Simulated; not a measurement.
# F6MoNa, PBE with spin-orbit coupling: a self-consistent calculation at fixed positions

Program: an electronic-structure code (development build), plane waves with its own PAW datasets. The cell is strained, with displaced atoms. It was generated, and needn't be a real material.

## Input

Lengths are in Å, energies in eV and positions fractional. Keys for the starting density, mixing and convergence are left out.

```yaml
crystal:
  lattice:
    - [0.006577, 4.129352, 4.028084]
    - [4.026875, 0.079823, 3.954837]
    - [4.059642, 4.088873, 0.047056]
  atoms:
    - { symbol: F, position: [0.782864, 0.214893, 0.209845] }
    - { symbol: F, position: [0.218279, 0.783966, 0.209618] }
    - { symbol: F, position: [0.212781, 0.801956, 0.785377] }
    - { symbol: F, position: [0.782539, 0.211167, 0.794744] }
    - { symbol: F, position: [0.209111, 0.212693, 0.794683] }
    - { symbol: F, position: [0.785917, 0.787332, 0.218838] }
    - { symbol: Mo, position: [0.00266, 0.007645, 0.997461], spin: 2, spin_axis: [0.70454, 0.70962, 0.00817] }
    - { symbol: Na, position: [0.50601, 0.503079, 0.499448] }
kpoints:
  mp_grid: { grid: [4, 4, 4], shift: [0.0, 0.5, 0.0] }
magnetization:
  noncollinear: true
  spin_orbit: true
scf:
  occupations: { method: fermi_dirac }
hamiltonian:
  pseudopotentials: { kind: paw_fr }
  xc: pbe
basis:
  ecutwfc: 420
```

## Result

- Free energy: -11293.4308 eV per cell, -1411.6788 eV per atom (its zero depends on the PAW datasets)
- Energy extrapolated to zero smearing: -11293.3538 eV per cell
- Valence electrons: 65
- k-points at the start of the run: 64
- Spin: spinor wavefunctions
- Total spin moment of the cell: about (-0.1, 0.9, 0.5) μB

Electrons near each atom are the smooth valence density's integral over a sphere (radii in Å: F 0.96, Mo 1.40, Na 1.40). The spheres may overlap, only waves up to 11 Å⁻¹ are summed, and the values aren't ionic charges. The spin moments are the program's own, under a smooth weight round each atom that overlaps its neighbours', so an atom can show some of a neighbour's spin and they needn't add up to the total.

| Atom | Electrons | Spin moment (x, y, z), μB |
|---|---|---|
| F 1 | 6.91 | -0.01, 0.11, 0.06 |
| F 2 | 6.87 | -0.01, 0.12, 0.07 |
| F 3 | 6.92 | -0.01, 0.11, 0.06 |
| F 4 | 6.89 | -0.01, 0.12, 0.07 |
| F 5 | 6.99 | -0.01, 0.12, 0.06 |
| F 6 | 6.88 | -0.01, 0.09, 0.04 |
| Mo 7 | 17.12 | -0.07, 0.56, 0.30 |
| Na 8 | 8.33 | 0.00, 0.00, 0.00 |

Long-wave Fourier components of the smooth valence density, as the integral over the cell of the density times exp(-iG·r), in electrons:

| h k l | d, Å | Re | Im |
|---|---|---|---|
| 1 1 1 | 4.698 | 12.4 | -0.22 |
| 1 0 0 | 4.689 | 11.1 | 0.24 |
| 0 0 1 | 4.626 | 12.0 | -0.06 |
| 0 1 0 | 4.576 | 11.8 | -0.42 |
| 1 0 1 | 4.068 | 30.4 | -0.06 |
| 0 1 1 | 4.040 | 30.7 | -0.52 |
| 1 1 0 | 3.966 | 30.3 | -1.51 |
| 2 1 1 | 2.883 | 5.25 | -1.05 |
| 1 1 2 | 2.881 | 5.83 | -1.09 |
| 1 -1 0 | 2.852 | 5.28 | -0.18 |
| 1 0 -1 | 2.840 | 5.32 | -0.92 |
| 1 2 1 | 2.821 | 5.78 | -0.06 |
| 0 1 -1 | 2.798 | 5.33 | -1.98 |
| 2 1 2 | 2.471 | -1.06 | 0.24 |

This state isn't known to be the ground state.
